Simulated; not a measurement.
# O6Co2Sr4Cl2, PBE: a self-consistent calculation at fixed positions

Program: an electronic-structure code (development build), plane waves with its own PAW datasets. The cell matches entry 4002300 of the Crystallography Open Database, at 1.031 times its volume per atom.

## Input

Lengths are in Å, energies in eV and positions fractional. Keys for the starting density, mixing and convergence are left out.

```yaml
crystal:
  lattice:
    - [3.942232, 0.0, 0.0]
    - [0.0, 3.942232, 0.0]
    - [0.0, 0.0, 14.454136]
  atoms:
    - { symbol: O, position: [0.25, 0.25, 0.0745] }
    - { symbol: O, position: [0.75, 0.75, 0.9255] }
    - { symbol: Co, position: [0.25, 0.25, 0.2069] }
    - { symbol: Co, position: [0.75, 0.75, 0.7931] }
    - { symbol: Sr, position: [0.75, 0.75, 0.3442] }
    - { symbol: Sr, position: [0.25, 0.25, 0.6558] }
    - { symbol: Sr, position: [0.75, 0.75, 0.0981] }
    - { symbol: Sr, position: [0.25, 0.25, 0.9019] }
    - { symbol: Cl, position: [0.25, 0.25, 0.4247] }
    - { symbol: Cl, position: [0.75, 0.75, 0.5753] }
    - { symbol: O, position: [0.25, 0.75, 0.2296] }
    - { symbol: O, position: [0.75, 0.25, 0.2296] }
    - { symbol: O, position: [0.75, 0.25, 0.7704] }
    - { symbol: O, position: [0.25, 0.75, 0.7704] }
kpoints:
  mp_grid: { grid: [5, 5, 2], shift: [0.5, 0.5, 0.5] }
magnetization:
  spin_polarized: false
scf:
  occupations: { method: fermi_dirac }
  lower_state_search: "off"
hamiltonian:
  pseudopotentials: { kind: paw }
  xc: pbe
basis:
  ecutwfc: 420
```

## Result

- Free energy: -30006.9919 eV per cell, -2143.3566 eV per atom (its zero depends on the PAW datasets)
- Energy extrapolated to zero smearing: -30006.9155 eV per cell
- Valence electrons: 124
- k-points at the start of the run: 6
- Spin: not polarised

Electrons near each atom are the smooth valence density's integral over a sphere (radii in Å: O 0.95, Co 1.39, Sr 1.40, Cl 1.28). The spheres may overlap, only waves up to 11 Å⁻¹ are summed, and the values aren't ionic charges.

| Atom | Electrons |
|---|---|
| O 1 | 5.58 |
| O 2 | 5.58 |
| Co 3 | 17.05 |
| Co 4 | 17.05 |
| Sr 5 | 8.06 |
| Sr 6 | 8.06 |
| Sr 7 | 8.07 |
| Sr 8 | 8.07 |
| Cl 9 | 6.26 |
| Cl 10 | 6.26 |
| O 11 | 5.63 |
| O 12 | 5.63 |
| O 13 | 5.63 |
| O 14 | 5.63 |

Long-wave Fourier components of the smooth valence density, as its integral over the cell times exp(-iG·r), in electrons:

| h k l | d, Å | Re | Im |
|---|---|---|---|
| 0 0 1 | 14.454 | 15.4 | 0.00 |
| 0 0 2 | 7.227 | -36.3 | 0.00 |
| 0 0 3 | 4.818 | -19.7 | 0.00 |
| 0 1 1 | 3.803 | -18.6 | 0.00 |
| 0 1 -1 | 3.803 | 18.6 | 0.00 |
| 1 0 1 | 3.803 | -18.6 | 0.00 |
| 1 0 -1 | 3.803 | 18.6 | 0.00 |
| 0 0 4 | 3.614 | 7.38 | 0.00 |
| 0 1 2 | 3.461 | -14.5 | 0.00 |
| 0 1 -2 | 3.461 | 14.5 | 0.00 |
| 1 0 2 | 3.461 | -14.5 | 0.00 |
| 1 0 -2 | 3.461 | 14.5 | 0.00 |
| 0 1 3 | 3.051 | 12.0 | 0.00 |
| 0 1 -3 | 3.051 | -12.0 | 0.00 |

This state isn't known to be the ground state.
